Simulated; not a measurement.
# YO2, r2SCAN: a self-consistent calculation at fixed positions

Program: an electronic-structure code (development build), plane waves with its own PAW datasets. The system is an isolated atom, molecule or cluster in a periodic box.

## Input

Lengths are in Å, energies in eV and positions fractional. Keys for the starting density, mixing and convergence are left out.

```yaml
crystal:
  lattice:
    - [16.127305, 0.0, 0.0]
    - [0.0, 16.127305, 0.0]
    - [0.0, 0.0, 16.127305]
  atoms:
    - { symbol: "Y", position: [0.5, 0.5, 0.5] }
    - { symbol: O, position: [0.5, 0.5, 0.630180027] }
    - { symbol: O, position: [0.5, 0.5, 0.369819973] }
kpoints:
  mp_grid: { grid: [1, 1, 1], shift: [0.0, 0.0, 0.0] }
magnetization:
  spin_polarized: true
scf:
  occupations: { method: gaussian, width: 0.1378 }
hamiltonian:
  pseudopotentials: { kind: paw }
  xc: r2scan
basis:
  ecutwfc: 500
```

## Result

- Free energy: -4992.7370 eV per cell, -1664.2457 eV per atom (its zero depends on the PAW datasets)
- Energy extrapolated to zero smearing: -4992.7370 eV per cell
- Valence electrons: 23
- k-points at the start of the run: 1
- Spin: collinear
- Total spin moment of the cell: about -1.0 μB

Electrons near each atom are the smooth valence density's integral over a sphere (radii in Å: Y 1.40, O 0.95). The spheres may overlap, only waves up to 11 Å⁻¹ are summed, and the values aren't ionic charges. The spin moments are the program's own, from other spheres that don't overlap.

| Atom | Electrons | Spin moment, μB |
|---|---|---|
| Y 1 | 8.92 | 0.01 |
| O 2 | 5.45 | -0.50 |
| O 3 | 5.45 | -0.50 |

Long-wave Fourier components of the smooth valence density, as its integral over the cell times exp(-iG·r), in electrons:

| h k l | d, Å | Re | Im |
|---|---|---|---|
| 0 0 1 | 16.127 | -18.4 | 0.00 |
| 0 1 0 | 16.127 | -22.6 | 0.00 |
| 1 0 0 | 16.127 | -22.6 | 0.00 |
| 0 1 1 | 11.404 | 18.0 | 0.00 |
| 0 1 -1 | 11.404 | 18.0 | 0.00 |
| 1 0 1 | 11.404 | 18.0 | 0.00 |
| 1 0 -1 | 11.404 | 18.0 | 0.00 |
| 1 1 0 | 11.404 | 22.2 | 0.00 |
| 1 -1 0 | 11.404 | 22.2 | 0.00 |
| 1 1 1 | 9.311 | -17.7 | 0.00 |
| 1 1 -1 | 9.311 | -17.7 | 0.00 |
| 1 -1 1 | 9.311 | -17.7 | 0.00 |
| 1 -1 -1 | 9.311 | -17.7 | 0.00 |
| 0 0 2 | 8.064 | 7.78 | 0.00 |

This state isn't known to be the ground state.
